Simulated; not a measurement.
# Pd3Cd3Pr3, PBE: a self-consistent calculation at fixed positions

Program: an electronic-structure code (development build), plane waves with its own PAW datasets. The cell is strained, with displaced atoms. It was generated, and needn't be a real material.

## Input

Lengths are in Å, energies in eV and positions fractional. Keys for the starting density, mixing and convergence are left out.

```yaml
crystal:
  lattice:
    - [7.870169, -0.121439, -0.039891]
    - [-4.040254, 6.891585, -0.198063]
    - [-0.020976, -0.132373, 4.063226]
  atoms:
    - { symbol: Pd, position: [0.325714, 0.655077, 0.975265] }
    - { symbol: Pd, position: [0.679823, 0.330269, 0.966348] }
    - { symbol: Cd, position: [0.237801, 0.980587, 0.02459] }
    - { symbol: Cd, position: [0.754867, 0.764517, 0.987145] }
    - { symbol: Cd, position: [0.015647, 0.263561, 0.980626] }
    - { symbol: Pd, position: [0.040282, 0.019859, 0.503394] }
    - { symbol: Pr, position: [0.57318, 0.98085, 0.483212] }
    - { symbol: Pr, position: [0.420741, 0.420121, 0.487325] }
    - { symbol: Pr, position: [0.021476, 0.599738, 0.48085] }
kpoints:
  mp_grid: { grid: [3, 3, 5], shift: [0.0, 0.0, 0.0] }
magnetization:
  spin_polarized: false
scf:
  occupations: { method: fermi_dirac }
  lower_state_search: "off"
hamiltonian:
  pseudopotentials: { kind: paw }
  xc: pbe
basis:
  ecutwfc: 420
```

## Result

- Free energy: -66489.1350 eV per cell, -7387.6817 eV per atom (its zero depends on the PAW datasets)
- Energy extrapolated to zero smearing: -66488.3991 eV per cell
- Valence electrons: 153
- k-points at the start of the run: 23
- Spin: not polarised

Electrons near each atom are the smooth valence density's integral over a sphere (radii in Å: Pd 1.40, Cd 1.40, Pr 1.40). The spheres may overlap, only waves up to 11 Å⁻¹ are summed, and the values aren't ionic charges.

| Atom | Electrons |
|---|---|
| Pd 1 | 17.33 |
| Pd 2 | 17.20 |
| Cd 3 | 18.86 |
| Cd 4 | 18.75 |
| Cd 5 | 18.80 |
| Pd 6 | 17.29 |
| Pr 7 | 10.37 |
| Pr 8 | 10.37 |
| Pr 9 | 10.39 |

Long-wave Fourier components of the smooth valence density, as its integral over the cell times exp(-iG·r), in electrons:

| h k l | d, Å | Re | Im |
|---|---|---|---|
| 1 -1 0 | 6.909 | 8.80 | 0.91 |
| 0 1 0 | 6.818 | 9.99 | 1.80 |
| 1 0 0 | 6.724 | 13.2 | -7.43 |
| 0 0 1 | 4.057 | 37.4 | 3.82 |
| 1 -2 0 | 3.990 | 16.5 | -19.7 |
| 2 -1 0 | 3.933 | 16.0 | 10.5 |
| 1 1 0 | 3.883 | 16.6 | -19.0 |
| 0 1 -1 | 3.590 | -9.11 | 5.56 |
| 1 0 -1 | 3.540 | 1.50 | 3.17 |
| 1 -1 1 | 3.533 | -11.2 | 2.95 |
| 1 -1 -1 | 3.464 | -3.85 | 3.29 |
| 2 -2 0 | 3.454 | -0.23 | 1.03 |
| 1 0 1 | 3.411 | -6.38 | 3.30 |
| 0 2 0 | 3.409 | -1.72 | 5.27 |

This state isn't known to be the ground state.
